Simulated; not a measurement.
# Pt2, PBE: a self-consistent calculation at fixed positions

Program: an electronic-structure code (development build), plane waves with its own PAW datasets. The system is an isolated atom, molecule or cluster in a periodic box.

## Input

Lengths are in Å, energies in eV and positions fractional. Keys for the starting density, mixing and convergence are left out.

```yaml
crystal:
  lattice:
    - [7.253677, 0.0, 0.0]
    - [0.0, 9.467193, 0.0]
    - [0.0, 0.0, 9.113904]
  atoms:
    - { symbol: Pt, position: [0.078405, 0.9038, 0.528642] }
    - { symbol: Pt, position: [0.850202, 0.723695, 0.567345] }
kpoints:
  mp_grid: { grid: [1, 1, 1], shift: [0.0, 0.0, 0.0] }
magnetization:
  spin_polarized: false
scf:
  occupations: { method: fermi_dirac }
  lower_state_search: "off"
hamiltonian:
  pseudopotentials: { kind: paw }
  xc: pbe
basis:
  ecutwfc: 420
```

## Result

- Free energy: -25038.6810 eV per cell, -12519.3405 eV per atom (its zero depends on the PAW datasets)
- Energy extrapolated to zero smearing: -25038.4564 eV per cell
- Valence electrons: 36
- k-points at the start of the run: 1
- Spin: not polarised

Electrons near each atom are the smooth valence density's integral over a sphere (radii in Å: Pt 1.40). The spheres may overlap, only waves up to 11 Å⁻¹ are summed, and the values aren't ionic charges.

| Atom | Electrons |
|---|---|
| Pt 1 | 16.65 |
| Pt 2 | 16.65 |

Long-wave Fourier components of the smooth valence density, as its integral over the cell times exp(-iG·r), in electrons:

| h k l | d, Å | Re | Im |
|---|---|---|---|
| 0 1 0 | 9.467 | 11.2 | 26.6 |
| 0 0 1 | 9.114 | -32.0 | 9.96 |
| 1 0 0 | 7.254 | 24.2 | 5.52 |
| 0 1 1 | 6.566 | -18.7 | -22.1 |
| 0 1 -1 | 6.566 | -2.46 | -24.8 |
| 1 1 0 | 5.758 | 1.62 | 9.08 |
| 1 -1 0 | 5.758 | 17.8 | -24.7 |
| 1 0 1 | 5.676 | -25.5 | 1.97 |
| 1 0 -1 | 5.676 | -18.0 | -10.4 |
| 1 1 1 | 4.868 | -5.50 | -10.6 |
| 1 1 -1 | 4.868 | 0.66 | -5.20 |
| 1 -1 1 | 4.868 | -9.23 | 27.6 |
| 1 -1 -1 | 4.868 | -22.4 | 16.8 |
| 0 2 0 | 4.734 | -8.77 | 9.05 |

This state isn't known to be the ground state.
